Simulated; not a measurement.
# CaAu2Ge2, HSE06 with spin-orbit coupling: a self-consistent calculation at fixed positions

Program: an electronic-structure code (development build), plane waves with its own PAW datasets. The cell is strained, with displaced atoms. It was generated, and needn't be a real material.

## Input

Lengths are in Å, energies in eV and positions fractional. Keys for the starting density, mixing and convergence are left out.

```yaml
crystal:
  lattice:
    - [-0.007633, 4.422065, -0.001753]
    - [4.433584, -0.007633, -0.004321]
    - [2.217965, 2.20924, -5.11824]
  atoms:
    - { symbol: Ca, position: [0.992059, 0.995963, 0.008939] }
    - { symbol: Au, position: [0.763189, 0.244814, 0.49475] }
    - { symbol: Au, position: [0.248547, 0.742568, 0.496067] }
    - { symbol: Ge, position: [0.371144, 0.390235, 0.242843] }
    - { symbol: Ge, position: [0.631336, 0.611416, 0.754348] }
kpoints:
  mp_grid: { grid: [3, 3, 2], shift: [0, 0, 0] }
magnetization:
  noncollinear: true
  spin_orbit: true
scf:
  occupations: { method: fermi_dirac }
hamiltonian:
  pseudopotentials: { kind: paw_fr }
  xc: hse06
basis:
  ecutwfc: 420
```

## Result

The hybrid ran on the mesh above. Its free energy and density were then corrected to a 5×5×4 mesh, by adding the change that a PBE run showed between the two meshes.

- Free energy: -36741.4332 eV per cell, -7348.2866 eV per atom (its zero depends on the PAW datasets)
- Valence electrons: 76
- k-points at the start of the run: 10
- Spin: spinor wavefunctions, with every site's spin moment under 0.01 μB

Electrons near each atom are the smooth valence density's integral over a sphere (radii in Å: Ca 1.40, Au 1.40, Ge 1.40). The spheres may overlap, only waves up to 11 Å⁻¹ are summed, and the values aren't ionic charges.

| Atom | Electrons |
|---|---|
| Ca 1 | 8.34 |
| Au 2 | 18.02 |
| Au 3 | 18.02 |
| Ge 4 | 13.15 |
| Ge 5 | 13.11 |

Long-wave Fourier components of the smooth valence density, as its integral over the cell times exp(-iG·r), in electrons:

| h k l | d, Å | Re | Im |
|---|---|---|---|
| 0 0 1 | 5.115 | -23.2 | -1.35 |
| 0 1 1 | 4.071 | -7.97 | -0.27 |
| 0 1 0 | 4.065 | -10.5 | 0.25 |
| 1 0 1 | 4.060 | -11.2 | -0.05 |
| 1 0 0 | 4.058 | -7.09 | 0.42 |
| 1 -1 0 | 3.136 | 1.10 | 1.97 |
| 1 1 1 | 3.126 | 1.20 | -0.74 |
| 0 1 2 | 2.706 | 18.1 | -0.28 |
| 1 0 2 | 2.701 | 17.2 | -0.19 |
| 0 1 -1 | 2.700 | 16.3 | 0.26 |
| 1 0 -1 | 2.699 | 16.7 | 0.40 |
| 1 -1 -1 | 2.675 | 24.2 | -1.79 |
| 1 -1 1 | 2.673 | 28.7 | -1.15 |
| 1 1 2 | 2.669 | 26.1 | 1.08 |

This state isn't known to be the ground state.
